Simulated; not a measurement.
# LaPb3, PBE: a self-consistent calculation at fixed positions

Program: an electronic-structure code (development build), plane waves with its own PAW datasets. The cell matches entry 1538830 of the Crystallography Open Database, at 0.998 times its volume per atom.

## Input

Lengths are in Å, energies in eV and positions fractional. Keys for the starting density, mixing and convergence are left out.

```yaml
crystal:
  lattice:
    - [4.902646, 0.0, 0.0]
    - [0.0, 4.902646, 0.0]
    - [0.0, 0.0, 4.902646]
  atoms:
    - { symbol: La, position: [0.0, 0.0, 0.0] }
    - { symbol: Pb, position: [0.0, 0.5, 0.5] }
    - { symbol: Pb, position: [0.5, 0.0, 0.5] }
    - { symbol: Pb, position: [0.5, 0.5, 0.0] }
kpoints:
  mp_grid: { grid: [4, 4, 4], shift: [0.5, 0.5, 0.5] }
magnetization:
  spin_polarized: false
scf:
  occupations: { method: fermi_dirac }
  lower_state_search: "off"
hamiltonian:
  pseudopotentials: { kind: paw }
  xc: pbe
basis:
  ecutwfc: 420
```

## Result

- Free energy: -41971.1888 eV per cell, -10492.7972 eV per atom (its zero depends on the PAW datasets)
- Energy extrapolated to zero smearing: -41971.1521 eV per cell
- Valence electrons: 53
- k-points at the start of the run: 4
- Spin: not polarised

Electrons near each atom are the smooth valence density's integral over a sphere (radii in Å: La 1.40, Pb 1.40). The spheres may overlap, only waves up to 11 Å⁻¹ are summed, and the values aren't ionic charges.

| Atom | Electrons |
|---|---|
| La 1 | 8.23 |
| Pb 2 | 12.06 |
| Pb 3 | 12.06 |
| Pb 4 | 12.06 |

Long-wave Fourier components of the smooth valence density, as its integral over the cell times exp(-iG·r), in electrons:

| h k l | d, Å | Re | Im |
|---|---|---|---|
| 0 0 1 | 4.903 | -3.58 | 0.00 |
| 0 1 0 | 4.903 | -3.58 | 0.00 |
| 1 0 0 | 4.903 | -3.58 | 0.00 |
| 0 1 1 | 3.467 | -3.68 | 0.00 |
| 0 1 -1 | 3.467 | -3.68 | 0.00 |
| 1 0 1 | 3.467 | -3.68 | 0.00 |
| 1 0 -1 | 3.467 | -3.68 | 0.00 |
| 1 1 0 | 3.467 | -3.68 | 0.00 |
| 1 -1 0 | 3.467 | -3.68 | 0.00 |
| 1 1 1 | 2.830 | 24.6 | 0.00 |
| 1 1 -1 | 2.830 | 24.6 | 0.00 |
| 1 -1 1 | 2.830 | 24.6 | 0.00 |
| 1 -1 -1 | 2.830 | 24.6 | 0.00 |
| 0 0 2 | 2.451 | 20.1 | 0.00 |

This state isn't known to be the ground state.
